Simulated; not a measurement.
# Rh3Pa, PBE: a self-consistent calculation at fixed positions

Program: an electronic-structure code (development build), plane waves with its own PAW datasets. The cell is a known structure type with other elements put in, then strained and with its atoms displaced. It was generated, and needn't be a real material.

## Input

Lengths are in Å, energies in eV and positions fractional. Keys for the starting density, mixing and convergence are left out.

```yaml
crystal:
  lattice:
    - [4.057085, -0.000115, 0.037061]
    - [-0.000115, 4.159081, 0.009127]
    - [0.037061, 0.009127, 4.088306]
  atoms:
    - { symbol: Rh, position: [0.951049, 0.528503, 0.460226] }
    - { symbol: Rh, position: [0.558683, 0.066318, 0.534632] }
    - { symbol: Rh, position: [0.482947, 0.498632, 0.017951] }
    - { symbol: Pa, position: [0.011815, 0.955264, 0.968595] }
kpoints:
  mp_grid: { grid: [5, 4, 5], shift: [0.0, 0.5, 0.5] }
magnetization:
  spin_polarized: false
scf:
  occupations: { method: fermi_dirac, width: 0.0252 }
  lower_state_search: "off"
hamiltonian:
  pseudopotentials: { kind: paw }
  xc: pbe
basis:
  ecutwfc: 420
```

## Result

- Free energy: -32858.9195 eV per cell, -8214.7299 eV per atom (its zero depends on the PAW datasets)
- Energy extrapolated to zero smearing: -32858.9128 eV per cell
- Valence electrons: 64
- k-points at the start of the run: 50
- Spin: not polarised

Electrons near each atom are the smooth valence density's integral over a sphere (radii in Å: Rh 1.40, Pa 1.40). The spheres may overlap, only waves up to 11 Å⁻¹ are summed, and the values aren't ionic charges.

| Atom | Electrons |
|---|---|
| Rh 1 | 16.47 |
| Rh 2 | 16.47 |
| Rh 3 | 16.39 |
| Pa 4 | 9.98 |

Long-wave Fourier components of the smooth valence density, as its integral over the cell times exp(-iG·r), in electrons:

| h k l | d, Å | Re | Im |
|---|---|---|---|
| 0 1 0 | 4.159 | -7.03 | -0.99 |
| 0 0 1 | 4.088 | -5.35 | -0.43 |
| 1 0 0 | 4.057 | -5.53 | 6.74 |
| 0 1 1 | 2.922 | -4.45 | 10.1 |
| 0 1 -1 | 2.909 | -6.73 | -3.20 |
| 1 0 1 | 2.906 | -6.23 | -10.7 |
| 1 -1 0 | 2.904 | -5.13 | -5.85 |
| 1 1 0 | 2.904 | -3.04 | 8.22 |
| 1 0 -1 | 2.854 | -6.00 | -5.50 |
| 1 1 1 | 2.385 | 23.4 | -2.90 |
| 1 -1 1 | 2.379 | 25.7 | 3.68 |
| 1 -1 -1 | 2.357 | 26.6 | 4.50 |
| 1 1 -1 | 2.349 | 26.1 | -3.59 |
| 0 2 0 | 2.079 | 19.9 | -6.67 |

This state isn't known to be the ground state.
